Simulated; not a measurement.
# FeF6Rb2Na, PBEsol: a self-consistent calculation at fixed positions

Program: an electronic-structure code (development build), plane waves with its own PAW datasets. The cell is strained, with displaced atoms. It was generated, and needn't be a real material.

## Input

Lengths are in Å, energies in eV and positions fractional. Keys for the starting density, mixing and convergence are left out.

```yaml
crystal:
  lattice:
    - [-0.129213, 4.141295, 4.203243]
    - [4.018815, -0.05954, 4.13357]
    - [4.02661, 4.079418, -0.067335]
  atoms:
    - { symbol: Fe, position: [0.983889, 0.981631, 0.022527] }
    - { symbol: F, position: [0.73921, 0.240327, 0.214676] }
    - { symbol: F, position: [0.219066, 0.791182, 0.212494] }
    - { symbol: F, position: [0.239209, 0.750684, 0.767262] }
    - { symbol: F, position: [0.758737, 0.232, 0.809303] }
    - { symbol: F, position: [0.230322, 0.236814, 0.73566] }
    - { symbol: F, position: [0.788547, 0.834986, 0.160582] }
    - { symbol: Rb, position: [0.209949, 0.282725, 0.271984] }
    - { symbol: Rb, position: [0.790268, 0.739317, 0.761897] }
    - { symbol: Na, position: [0.490752, 0.526704, 0.5073] }
kpoints:
  mp_grid: { grid: [4, 4, 4], shift: [0.0, 0.5, 0.0] }
magnetization:
  spin_polarized: false
scf:
  occupations: { method: fermi_dirac }
  lower_state_search: "off"
hamiltonian:
  pseudopotentials: { kind: paw }
  xc: pbesol
total_charge: -2
basis:
  ecutwfc: 420
```

## Result

- Free energy: -17147.4702 eV per cell, -1714.7470 eV per atom (its zero depends on the PAW datasets)
- Energy extrapolated to zero smearing: -17147.4198 eV per cell
- Valence electrons: 87
- k-points at the start of the run: 32
- Spin: not polarised

Electrons near each atom are the smooth valence density's integral over a sphere (radii in Å: Fe 1.40, F 0.96, Rb 1.40, Na 1.40). The spheres may overlap, only waves up to 11 Å⁻¹ are summed, and the values aren't ionic charges.

| Atom | Electrons |
|---|---|
| Fe 1 | 19.35 |
| F 2 | 6.76 |
| F 3 | 6.80 |
| F 4 | 6.76 |
| F 5 | 6.78 |
| F 6 | 6.73 |
| F 7 | 7.20 |
| Rb 8 | 7.58 |
| Rb 9 | 7.58 |
| Na 10 | 8.70 |

Long-wave Fourier components of the smooth valence density, as its integral over the cell times exp(-iG·r), in electrons:

| h k l | d, Å | Re | Im |
|---|---|---|---|
| 1 0 0 | 4.884 | 13.2 | 0.89 |
| 0 0 1 | 4.786 | 14.3 | -0.67 |
| 0 1 0 | 4.776 | 10.9 | 1.89 |
| 1 1 1 | 4.683 | 13.8 | 2.66 |
| 1 1 0 | 4.200 | 23.3 | 7.03 |
| 1 0 1 | 4.139 | 22.4 | 5.53 |
| 0 1 1 | 4.084 | 21.8 | -1.47 |
| 1 0 -1 | 2.978 | 16.1 | 9.38 |
| 1 -1 0 | 2.951 | 14.8 | 1.69 |
| 0 1 -1 | 2.948 | 18.8 | 7.00 |
| 2 1 1 | 2.948 | 15.7 | 2.50 |
| 1 2 1 | 2.881 | 16.2 | -3.65 |
| 1 1 2 | 2.865 | 16.1 | -1.18 |
| 2 1 0 | 2.554 | -4.06 | 5.79 |

This state isn't known to be the ground state.
